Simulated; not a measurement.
# Cs2N2O6, PBE: a self-consistent calculation at fixed positions

Program: an electronic-structure code (development build), plane waves with its own PAW datasets. The cell matches entry 2106533 of the Crystallography Open Database, at 0.993 times its volume per atom.

## Input

Lengths are in Å, energies in eV and positions fractional. Keys for the starting density, mixing and convergence are left out.

```yaml
crystal:
  lattice:
    - [5.824, 0.0, 0.0]
    - [0.0, 5.131546, 0.0]
    - [0.0, 0.0, 4.966913]
  atoms:
    - { symbol: Cs, position: [0.0, 0.5, 0.59] }
    - { symbol: Cs, position: [0.5, 0.0, 0.41] }
    - { symbol: "N", position: [0.0, 0.0, 0.0] }
    - { symbol: "N", position: [0.5, 0.5, 0.0] }
    - { symbol: O, position: [0.18, 0.0, 0.88] }
    - { symbol: O, position: [0.82, 0.0, 0.88] }
    - { symbol: O, position: [0.68, 0.5, 0.12] }
    - { symbol: O, position: [0.32, 0.5, 0.12] }
    - { symbol: O, position: [0.0, 0.0, 0.24] }
    - { symbol: O, position: [0.5, 0.5, 0.76] }
kpoints:
  mp_grid: { grid: [3, 4, 4], shift: [0.5, 0.0, 0.5] }
magnetization:
  spin_polarized: false
scf:
  occupations: { method: fermi_dirac }
  lower_state_search: "off"
hamiltonian:
  pseudopotentials: { kind: paw }
  xc: pbe
basis:
  ecutwfc: 420
```

## Result

- Free energy: -15507.8737 eV per cell, -1550.7874 eV per atom (its zero depends on the PAW datasets)
- Energy extrapolated to zero smearing: -15507.8737 eV per cell
- Valence electrons: 64
- k-points at the start of the run: 12
- Spin: not polarised

Electrons near each atom are the smooth valence density's integral over a sphere (radii in Å: Cs 1.40, N 1.02, O 0.95). The spheres may overlap, only waves up to 11 Å⁻¹ are summed, and the values aren't ionic charges.

| Atom | Electrons |
|---|---|
| Cs 1 | 6.73 |
| Cs 2 | 6.73 |
| N 3 | 7.38 |
| N 4 | 7.38 |
| O 5 | 6.12 |
| O 6 | 6.12 |
| O 7 | 6.12 |
| O 8 | 6.12 |
| O 9 | 6.16 |
| O 10 | 6.16 |

Long-wave Fourier components of the smooth valence density, as its integral over the cell times exp(-iG·r), in electrons:

| h k l | d, Å | Re | Im |
|---|---|---|---|
| 0 0 1 | 4.967 | 14.5 | 0.00 |
| 1 1 0 | 3.850 | 16.6 | 0.00 |
| 1 -1 0 | 3.850 | 16.6 | 0.00 |
| 1 0 1 | 3.779 | 0.00 | 0.58 |
| 1 0 -1 | 3.779 | 0.00 | -0.58 |
| 0 1 1 | 3.569 | 0.00 | -0.75 |
| 0 1 -1 | 3.569 | 0.00 | 0.75 |
| 1 1 1 | 3.043 | 17.1 | 0.00 |
| 1 1 -1 | 3.043 | 17.1 | 0.00 |
| 1 -1 1 | 3.043 | 17.1 | 0.00 |
| 1 -1 -1 | 3.043 | 17.1 | 0.00 |
| 2 0 0 | 2.912 | 8.54 | 0.00 |
| 0 2 0 | 2.566 | 33.1 | 0.00 |
| 2 0 1 | 2.512 | -5.26 | 0.00 |

This state isn't known to be the ground state.
